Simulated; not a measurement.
# Al4I2La4, PBE0: a self-consistent calculation at fixed positions

Program: an electronic-structure code (development build), plane waves with its own PAW datasets. The cell is strained, with displaced atoms. It was generated, and needn't be a real material.

## Input

Lengths are in Å, energies in eV and positions fractional. Keys for the starting density, mixing and convergence are left out.

```yaml
crystal:
  lattice:
    - [4.263259, 0.101937, -0.181439]
    - [-2.043349, 3.855284, 0.068979]
    - [-0.730643, -0.101092, 17.617133]
  atoms:
    - { symbol: Al, position: [0.682517, 0.318051, 0.008771] }
    - { symbol: Al, position: [0.31198, 0.63929, 0.510921] }
    - { symbol: Al, position: [0.642548, 0.338747, 0.496138] }
    - { symbol: Al, position: [0.363228, 0.663259, 0.996802] }
    - { symbol: I, position: [0.320725, 0.639055, 0.248421] }
    - { symbol: I, position: [0.689318, 0.339978, 0.755383] }
    - { symbol: La, position: [0.994201, 0.99001, 0.121504] }
    - { symbol: La, position: [0.000846, 0.98351, 0.614669] }
    - { symbol: La, position: [0.011052, 0.983414, 0.381582] }
    - { symbol: La, position: [0.00302, 0.998562, 0.883855] }
kpoints:
  mp_grid: { grid: [3, 3, 1], shift: [0, 0, 0] }
magnetization:
  spin_polarized: false
scf:
  occupations: { method: fermi_dirac, width: 0.1287 }
hamiltonian:
  pseudopotentials: { kind: paw }
  xc: pbe0
basis:
  ecutwfc: 420
```

## Result

The hybrid ran on the mesh above. Its free energy and density were then corrected to a 5×5×1 mesh, by adding the change that a PBE run showed between the two meshes.

- Free energy: -42207.4050 eV per cell, -4220.7405 eV per atom (its zero depends on the PAW datasets)
- Valence electrons: 90
- k-points at the start of the run: 5
- Spin: not polarised

Electrons near each atom are the smooth valence density's integral over a sphere (radii in Å: Al 1.40, I 1.40, La 1.40). The spheres may overlap, only waves up to 11 Å⁻¹ are summed, and the values aren't ionic charges.

| Atom | Electrons |
|---|---|
| Al 1 | 2.27 |
| Al 2 | 2.31 |
| Al 3 | 2.29 |
| Al 4 | 2.26 |
| I 5 | 15.16 |
| I 6 | 15.15 |
| La 7 | 8.18 |
| La 8 | 8.17 |
| La 9 | 8.15 |
| La 10 | 8.17 |

Long-wave Fourier components of the smooth valence density, as the integral over the cell of the density times exp(-iG·r), in electrons:

| h k l | d, Å | Re | Im |
|---|---|---|---|
| 0 0 1 | 17.570 | 0.54 | -0.43 |
| 0 0 2 | 8.785 | -17.7 | 0.35 |
| 0 0 3 | 5.856 | -2.46 | 0.96 |
| 0 0 4 | 4.392 | 6.00 | -1.45 |
| 0 1 0 | 3.903 | 5.76 | 0.46 |
| 0 1 -1 | 3.817 | -19.5 | -1.80 |
| 1 0 0 | 3.806 | 10.1 | 0.02 |
| 0 1 1 | 3.803 | 19.3 | 0.23 |
| 1 0 -1 | 3.782 | 21.4 | 0.53 |
| 1 -1 0 | 3.662 | 7.40 | -0.48 |
| 1 0 1 | 3.660 | -21.6 | 1.39 |
| 1 -1 -1 | 3.635 | -20.1 | 3.12 |
| 1 0 -2 | 3.597 | 9.56 | -0.12 |
| 0 1 -2 | 3.578 | 12.4 | 1.06 |

This state isn't known to be the ground state.
